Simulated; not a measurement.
# Fe2W2O8, BLYP: a self-consistent calculation at fixed positions

Program: an electronic-structure code (development build), plane waves with its own PAW datasets. The cell matches entry 9008124 of the Crystallography Open Database, at 0.976 times its volume per atom.

## Input

Lengths are in Å, energies in eV and positions fractional. Keys for the starting density, mixing and convergence are left out.

```yaml
crystal:
  lattice:
    - [4.69098541, 0.0, 0.0]
    - [0.0, 5.65595978, 0.0]
    - [0.0, 0.0, 4.91115428]
  atoms:
    - { symbol: Fe, position: [0.5, 0.6744, 0.25] }
    - { symbol: Fe, position: [0.5, 0.3256, 0.75] }
    - { symbol: W, position: [0.0, 0.1799, 0.25] }
    - { symbol: W, position: [0.0, 0.8201, 0.75] }
    - { symbol: O, position: [0.2159, 0.105, 0.566] }
    - { symbol: O, position: [0.7841, 0.105, 0.934] }
    - { symbol: O, position: [0.7841, 0.895, 0.434] }
    - { symbol: O, position: [0.2159, 0.895, 0.066] }
    - { symbol: O, position: [0.2538, 0.3744, 0.1096] }
    - { symbol: O, position: [0.7462, 0.3744, 0.3904] }
    - { symbol: O, position: [0.7462, 0.6256, 0.8904] }
    - { symbol: O, position: [0.2538, 0.6256, 0.6096] }
kpoints:
  mp_grid: { grid: [4, 3, 4], shift: [0.5, 0.5, 0.0] }
magnetization:
  spin_polarized: false
scf:
  occupations: { method: gaussian, width: 0.1208 }
  lower_state_search: "off"
hamiltonian:
  pseudopotentials: { kind: paw }
  xc: blyp
basis:
  ecutwfc: 420
```

## Result

- Free energy: -34349.5022 eV per cell, -2862.4585 eV per atom (its zero depends on the PAW datasets)
- Energy extrapolated to zero smearing: -34349.4956 eV per cell
- Valence electrons: 108
- k-points at the start of the run: 16
- Spin: not polarised

Electrons near each atom are the smooth valence density's integral over a sphere (radii in Å: Fe 1.40, W 1.40, O 0.95). The spheres may overlap, only waves up to 11 Å⁻¹ are summed, and the values aren't ionic charges.

| Atom | Electrons |
|---|---|
| Fe 1 | 15.58 |
| Fe 2 | 15.58 |
| W 3 | 13.87 |
| W 4 | 13.87 |
| O 5 | 5.81 |
| O 6 | 5.81 |
| O 7 | 5.81 |
| O 8 | 5.81 |
| O 9 | 5.81 |
| O 10 | 5.81 |
| O 11 | 5.81 |
| O 12 | 5.81 |

Long-wave Fourier components of the smooth valence density, as the integral over the cell of the density times exp(-iG·r), in electrons:

| h k l | d, Å | Re | Im |
|---|---|---|---|
| 0 1 0 | 5.656 | -1.54 | 0.00 |
| 1 0 0 | 4.691 | -2.85 | 0.00 |
| 0 1 1 | 3.708 | 2.59 | 0.00 |
| 0 1 -1 | 3.708 | -2.59 | 0.00 |
| 1 1 0 | 3.611 | 22.1 | 0.00 |
| 1 -1 0 | 3.611 | 22.1 | 0.00 |
| 1 1 1 | 2.909 | -31.1 | 0.00 |
| 1 1 -1 | 2.909 | 31.2 | 0.00 |
| 1 -1 1 | 2.909 | 31.1 | 0.00 |
| 1 -1 -1 | 2.909 | -31.2 | 0.00 |
| 0 2 0 | 2.828 | -17.2 | 0.00 |
| 0 0 2 | 2.456 | -17.9 | 0.00 |
| 0 2 1 | 2.451 | -9.16 | 0.00 |
| 0 2 -1 | 2.451 | 9.16 | 0.00 |

This state isn't known to be the ground state. Spin polarisation was switched off, and a magnetic state may lie much lower.
